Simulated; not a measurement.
# Ba2P4Zn4, a composed functional: a self-consistent calculation at fixed positions

Program: an electronic-structure code (development build), plane waves with its own PAW datasets. The cell is strained, with displaced atoms. It was generated, and needn't be a real material.

## Input

Lengths are in Å, energies in eV and positions fractional. Keys for the starting density, mixing and convergence are left out.

```yaml
crystal:
  lattice:
    - [-2.180458, 2.021478, 6.758464]
    - [4.039019, -0.072172, -0.075873]
    - [-0.144344, 7.905386, 0.010993]
  atoms:
    - { symbol: Ba, position: [0.012462, 0.011705, 0.985693] }
    - { symbol: Ba, position: [0.995461, 0.006872, 0.480577] }
    - { symbol: P, position: [0.75601, 0.375181, 0.314253] }
    - { symbol: P, position: [0.700939, 0.314374, 0.802037] }
    - { symbol: P, position: [0.272822, 0.643317, 0.176544] }
    - { symbol: P, position: [0.255929, 0.598315, 0.714307] }
    - { symbol: Zn, position: [0.469227, 0.234531, 0.618709] }
    - { symbol: Zn, position: [0.513544, 0.266695, 0.139948] }
    - { symbol: Zn, position: [0.493791, 0.73979, 0.90498] }
    - { symbol: Zn, position: [0.519277, 0.729011, 0.368524] }
kpoints:
  mp_grid: { grid: [3, 5, 3], shift: [0.0, 0.5, 0.0] }
magnetization:
  spin_polarized: false
scf:
  occupations: { method: gaussian, width: 0.0125 }
  lower_state_search: "off"
hamiltonian:
  pseudopotentials: { kind: paw }
  xc: { exchange: b88, correlation: pbe }
total_charge: -2
basis:
  ecutwfc: 420
```

## Result

- Free energy: -28280.2002 eV per cell, -2828.0200 eV per atom (its zero depends on the PAW datasets)
- Energy extrapolated to zero smearing: -28280.1997 eV per cell
- Valence electrons: 90
- k-points at the start of the run: 23
- Spin: not polarised

Electrons near each atom are the smooth valence density's integral over a sphere (radii in Å: Ba 1.40, P 1.39, Zn 1.40). The spheres may overlap, only waves up to 11 Å⁻¹ are summed, and the values aren't ionic charges.

| Atom | Electrons |
|---|---|
| Ba 1 | 7.52 |
| Ba 2 | 7.50 |
| P 3 | 4.63 |
| P 4 | 4.64 |
| P 5 | 4.68 |
| P 6 | 4.63 |
| Zn 7 | 11.40 |
| Zn 8 | 11.42 |
| Zn 9 | 11.61 |
| Zn 10 | 11.36 |

Long-wave Fourier components of the smooth valence density, as its integral over the cell times exp(-iG·r), in electrons:

| h k l | d, Å | Re | Im |
|---|---|---|---|
| 0 0 1 | 7.577 | 1.26 | -2.76 |
| 1 0 0 | 6.714 | -29.9 | -0.83 |
| 1 0 1 | 5.929 | 2.41 | 0.65 |
| 1 0 -1 | 4.439 | -4.67 | -2.54 |
| 1 -1 0 | 3.905 | 6.02 | 0.76 |
| 0 1 0 | 3.825 | 0.78 | -1.34 |
| 1 0 2 | 3.792 | 0.04 | 1.72 |
| 0 0 2 | 3.788 | 2.98 | 1.87 |
| 1 -1 1 | 3.631 | -2.19 | 1.37 |
| 0 1 1 | 3.497 | 0.82 | 4.47 |
| 2 0 1 | 3.454 | -2.61 | -5.30 |
| 2 0 0 | 3.357 | 34.3 | -0.33 |
| 0 1 -1 | 3.338 | -2.32 | 0.81 |
| 1 -1 -1 | 3.330 | -2.27 | 3.67 |

This state isn't known to be the ground state.
